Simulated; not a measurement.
# BiK3, revPBE: a self-consistent calculation at fixed positions

Program: an electronic-structure code (development build), plane waves with its own PAW datasets. The cell is a known structure type with other elements put in, at an estimated volume. It was generated, and needn't be a real material.

## Input

Lengths are in Å, energies in eV and positions fractional. Keys for the starting density, mixing and convergence are left out.

```yaml
crystal:
  lattice:
    - [5.073388, 0.0, 0.0]
    - [0.0, 5.073388, 0.0]
    - [0.0, 0.0, 5.073388]
  atoms:
    - { symbol: Bi, position: [0.0, 0.0, 0.0] }
    - { symbol: K, position: [0.0, 0.5, 0.5] }
    - { symbol: K, position: [0.5, 0.0, 0.5] }
    - { symbol: K, position: [0.5, 0.5, 0.0] }
kpoints:
  mp_grid: { grid: [4, 4, 4], shift: [0.5, 0.5, 0.5] }
magnetization:
  spin_polarized: false
scf:
  occupations: { method: fermi_dirac }
  lower_state_search: "off"
hamiltonian:
  pseudopotentials: { kind: paw }
  xc: revpbe
basis:
  ecutwfc: 420
```

## Result

- Free energy: -17030.3109 eV per cell, -4257.5777 eV per atom (its zero depends on the PAW datasets)
- Energy extrapolated to zero smearing: -17030.2972 eV per cell
- Valence electrons: 42
- k-points at the start of the run: 4
- Spin: not polarised

Electrons near each atom are the smooth valence density's integral over a sphere (radii in Å: Bi 1.40, K 1.40). The spheres may overlap, only waves up to 11 Å⁻¹ are summed, and the values aren't ionic charges.

| Atom | Electrons |
|---|---|
| Bi 1 | 12.98 |
| K 2 | 7.89 |
| K 3 | 7.89 |
| K 4 | 7.89 |

Long-wave Fourier components of the smooth valence density, as the integral over the cell of the density times exp(-iG·r), in electrons:

| h k l | d, Å | Re | Im |
|---|---|---|---|
| 0 0 1 | 5.073 | 5.16 | 0.00 |
| 0 1 0 | 5.073 | 5.16 | 0.00 |
| 1 0 0 | 5.073 | 5.16 | 0.00 |
| 0 1 1 | 3.587 | 3.52 | 0.00 |
| 0 1 -1 | 3.587 | 3.52 | 0.00 |
| 1 0 1 | 3.587 | 3.52 | 0.00 |
| 1 0 -1 | 3.587 | 3.52 | 0.00 |
| 1 1 0 | 3.587 | 3.52 | 0.00 |
| 1 -1 0 | 3.587 | 3.52 | 0.00 |
| 1 1 1 | 2.929 | 22.4 | 0.00 |
| 1 1 -1 | 2.929 | 22.4 | 0.00 |
| 1 -1 1 | 2.929 | 22.4 | 0.00 |
| 1 -1 -1 | 2.929 | 22.4 | 0.00 |
| 0 0 2 | 2.537 | 19.0 | 0.00 |

This state isn't known to be the ground state.
